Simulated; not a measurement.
# Fe4As4Mo2Tl2O8, r2SCAN: a self-consistent calculation at fixed positions

Program: an electronic-structure code (development build), plane waves with its own PAW datasets. The cell is a stack of two films. It was generated, and needn't be a real material.

## Input

Lengths are in Å, energies in eV and positions fractional. Keys for the starting density, mixing and convergence are left out.

```yaml
crystal:
  lattice:
    - [5.497527, 0.002644, -0.030477]
    - [-0.026794, -5.168229, 0.063321]
    - [-0.052714, -0.112364, 9.482393]
  atoms:
    - { symbol: Fe, position: [0.326994, 0.479107, 0.270873] }
    - { symbol: Fe, position: [0.931042, 0.4709, 0.093166] }
    - { symbol: Fe, position: [0.412731, 0.989322, 0.281501] }
    - { symbol: Fe, position: [0.837469, 0.97923, 0.108401] }
    - { symbol: As, position: [0.718277, 0.685563, 0.284135] }
    - { symbol: As, position: [0.595674, 0.292588, 0.094537] }
    - { symbol: As, position: [0.074639, 0.170672, 0.295311] }
    - { symbol: As, position: [0.231974, 0.766581, 0.095506] }
    - { symbol: Mo, position: [0.4625, 0.044604, 0.937445] }
    - { symbol: Mo, position: [0.485495, 0.517218, 0.721502] }
    - { symbol: Tl, position: [0.950876, 0.03826, 0.651454] }
    - { symbol: Tl, position: [0.964001, 0.546543, 0.427008] }
    - { symbol: O, position: [0.666981, 0.852175, 0.764891] }
    - { symbol: O, position: [0.259593, 0.200142, 0.782984] }
    - { symbol: O, position: [0.232262, 0.713294, 0.901757] }
    - { symbol: O, position: [0.677409, 0.373661, 0.9059] }
    - { symbol: O, position: [0.695058, 0.879146, 0.454116] }
    - { symbol: O, position: [0.203974, 0.184999, 0.447916] }
    - { symbol: O, position: [0.210175, 0.662775, 0.606415] }
    - { symbol: O, position: [0.728253, 0.381088, 0.602277] }
kpoints:
  mp_grid: { grid: [4, 4, 2], shift: [0.0, 0.0, 0.5] }
magnetization:
  spin_polarized: false
scf:
  occupations: { method: fermi_dirac, width: 0.0146 }
  lower_state_search: "off"
hamiltonian:
  pseudopotentials: { kind: paw }
  xc: r2scan
basis:
  ecutwfc: 500
```

## Result

- Free energy: -74777.9433 eV per cell, -3738.8972 eV per atom (its zero depends on the PAW datasets)
- Energy extrapolated to zero smearing: -74777.9359 eV per cell
- Valence electrons: 226
- k-points at the start of the run: 16
- Spin: not polarised

Electrons near each atom are the smooth valence density's integral over a sphere (radii in Å: Fe 1.40, As 1.40, Mo 1.40, Tl 1.40, O 0.95). The spheres may overlap, only waves up to 11 Å⁻¹ are summed, and the values aren't ionic charges.

| Atom | Electrons |
|---|---|
| Fe 1 | 16.44 |
| Fe 2 | 16.26 |
| Fe 3 | 16.22 |
| Fe 4 | 16.31 |
| As 5 | 15.34 |
| As 6 | 15.67 |
| As 7 | 16.00 |
| As 8 | 14.98 |
| Mo 9 | 13.18 |
| Mo 10 | 12.70 |
| Tl 11 | 11.29 |
| Tl 12 | 12.03 |
| O 13 | 5.65 |
| O 14 | 5.67 |
| O 15 | 5.65 |
| O 16 | 5.73 |
| O 17 | 5.62 |
| O 18 | 5.87 |
| O 19 | 5.61 |
| O 20 | 5.69 |

Long-wave Fourier components of the smooth valence density, as its integral over the cell times exp(-iG·r), in electrons:

| h k l | d, Å | Re | Im |
|---|---|---|---|
| 0 0 1 | 9.480 | 19.2 | -48.3 |
| 1 0 0 | 5.497 | -5.45 | 0.03 |
| 0 1 0 | 5.167 | -1.62 | -1.66 |
| 1 0 -1 | 4.778 | -10.4 | 15.9 |
| 0 0 2 | 4.740 | -25.2 | -17.6 |
| 1 0 1 | 4.733 | -17.8 | -6.49 |
| 0 1 1 | 4.583 | 7.78 | -2.24 |
| 0 1 -1 | 4.492 | 4.71 | -3.69 |
| 1 -1 0 | 3.775 | -2.68 | -0.29 |
| 1 1 0 | 3.755 | -1.76 | -1.03 |
| 1 0 -2 | 3.609 | -0.71 | 31.7 |
| 1 0 2 | 3.570 | 36.2 | -3.15 |
| 1 -1 -1 | 3.538 | -32.8 | -19.7 |
| 0 1 2 | 3.536 | 2.19 | 3.31 |

This state isn't known to be the ground state.
